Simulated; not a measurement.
# IrMn, r2SCAN +U with spin-orbit coupling: a self-consistent calculation at fixed positions

Program: an electronic-structure code (development build), plane waves with its own PAW datasets. The cell is a known structure type with other elements put in, at an estimated volume. It was generated, and needn't be a real material.

## Input

Lengths are in Å, energies in eV and positions fractional. Keys for the starting density, mixing and convergence are left out.

```yaml
crystal:
  lattice:
    - [3.082914, 0.0, 0.0]
    - [0.0, 3.082914, 0.0]
    - [0.0, 0.0, 3.082914]
  atoms:
    - { symbol: Ir, position: [0.5, 0.5, 0.5] }
    - { symbol: Mn, position: [0.0, 0.0, 0.0] }
kpoints:
  mp_grid: { grid: [6, 6, 6], shift: [0.0, 0.0, 0.0] }
magnetization:
  noncollinear: true
  spin_orbit: true
scf:
  occupations: { method: fermi_dirac, width: 0.0925 }
hamiltonian:
  pseudopotentials: { kind: paw_fr }
  xc: r2scan
  hubbard:
    projectors: all-electron-ortho-atomic
    sites: [{ species: Ir, l: d, u_eff: 1.26 }]
basis:
  ecutwfc: 500
```

## Result

- Free energy: -15824.2671 eV per cell, -7912.1335 eV per atom (its zero depends on the PAW datasets)
- Energy extrapolated to zero smearing: -15824.1929 eV per cell
- Valence electrons: 32
- k-points at the start of the run: 20
- Spin: spinor wavefunctions, with every site's spin moment under 0.01 μB

Electrons near each atom are the smooth valence density's integral over a sphere (radii in Å: Ir 1.40, Mn 1.40). The spheres may overlap, only waves up to 11 Å⁻¹ are summed, and the values aren't ionic charges.

| Atom | Electrons |
|---|---|
| Ir 1 | 15.89 |
| Mn 2 | 14.58 |

Eigenvalues of the Hubbard occupation matrices (spin and orbital together):

- Ir 1 5d: 0.71 0.71 0.71 0.71 0.79 0.79 0.88 0.88 0.88 0.88

Long-wave Fourier components of the smooth valence density, as the integral over the cell of the density times exp(-iG·r), in electrons:

| h k l | d, Å | Re | Im |
|---|---|---|---|
| 0 0 1 | 3.083 | 0.35 | 0.00 |
| 0 1 0 | 3.083 | 0.35 | 0.00 |
| 1 0 0 | 3.083 | 0.35 | 0.00 |
| 0 1 1 | 2.180 | 14.7 | 0.00 |
| 0 1 -1 | 2.180 | 14.7 | 0.00 |
| 1 0 1 | 2.180 | 14.7 | 0.00 |
| 1 0 -1 | 2.180 | 14.7 | 0.00 |
| 1 1 0 | 2.180 | 14.7 | 0.00 |
| 1 -1 0 | 2.180 | 14.7 | 0.00 |
| 1 1 1 | 1.780 | 2.08 | 0.00 |
| 1 1 -1 | 1.780 | 2.08 | 0.00 |
| 1 -1 1 | 1.780 | 2.08 | 0.00 |
| 1 -1 -1 | 1.780 | 2.08 | 0.00 |
| 0 0 2 | 1.542 | 8.52 | 0.00 |

A later search on this cell and these settings reached a state 1171 meV per atom lower, so the state above isn't the ground state.
